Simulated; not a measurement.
# Cr3, PBE: a self-consistent calculation at fixed positions

Program: an electronic-structure code (development build), plane waves with its own PAW datasets. The cell is a known structure type with other elements put in, at an estimated volume, with no exact symmetry. It was generated, and needn't be a real material.

## Input

Lengths are in Å, energies in eV and positions fractional. Keys for the starting density, mixing and convergence are left out.

```yaml
crystal:
  lattice:
    - [2.68318312, -0.01833039, -0.11758758]
    - [-1.3351318, 2.1810137, 0.1387943]
    - [-0.22731297, 0.00595716, 6.49665935]
  atoms:
    - { symbol: Cr, position: [0.984511048, 0.97920148, 0.995229889], spin: 2.76, spin_axis: [-0.55454, 0.37111, 0.74482] }
    - { symbol: Cr, position: [0.350666836, 0.688163414, 0.334591705], spin: 2.76, spin_axis: [-0.42571, -0.22383, -0.87674] }
    - { symbol: Cr, position: [0.662139775, 0.307840269, 0.671950742], spin: 2.76, spin_axis: [0.98026, -0.14728, 0.13192] }
kpoints:
  mp_grid: { grid: [8, 8, 3], shift: [0.5, 0.0, 0.5] }
magnetization:
  noncollinear: true
  spin_orbit: false
scf:
  occupations: { method: fermi_dirac, width: 0.124 }
hamiltonian:
  pseudopotentials: { kind: paw }
  xc: pbe
basis:
  ecutwfc: 420
```

## Result

The moments were held by a constraint that the input above leaves out: spin_locking {"lock_directions": true}.

- Free energy: -10132.1851 eV per cell, -3377.3950 eV per atom (its zero depends on the PAW datasets)
- Energy extrapolated to zero smearing: -10132.0677 eV per cell
- Valence electrons: 42
- k-points at the start of the run: 192
- Spin: spinor wavefunctions, with every site's spin moment under 0.01 μB

Electrons near each atom are the smooth valence density's integral over a sphere (radii in Å: Cr 1.40). The spheres may overlap, only waves up to 11 Å⁻¹ are summed, and the values aren't ionic charges.

| Atom | Electrons |
|---|---|
| Cr 1 | 13.75 |
| Cr 2 | 13.69 |
| Cr 3 | 13.76 |

Long-wave Fourier components of the smooth valence density, as its integral over the cell times exp(-iG·r), in electrons:

| h k l | d, Å | Re | Im |
|---|---|---|---|
| 0 0 1 | 6.476 | 0.28 | 0.64 |
| 0 0 2 | 3.238 | -0.44 | 1.02 |
| 1 -1 0 | 2.282 | -1.00 | 0.20 |
| 1 0 0 | 2.277 | -0.90 | 1.07 |
| 1 -1 -1 | 2.213 | 0.84 | -0.25 |
| 1 0 -1 | 2.180 | 21.5 | 0.20 |
| 0 1 0 | 2.172 | 1.84 | 0.86 |
| 0 0 3 | 2.159 | 21.2 | -0.24 |
| 1 0 1 | 2.117 | 0.64 | 1.27 |
| 1 -1 1 | 2.096 | 20.5 | -1.03 |
| 0 1 1 | 2.083 | 20.2 | 0.98 |
| 0 1 -1 | 2.036 | -1.79 | 0.39 |
| 1 -1 -2 | 1.946 | 19.0 | -0.74 |
| 1 0 -2 | 1.905 | 1.03 | 0.21 |
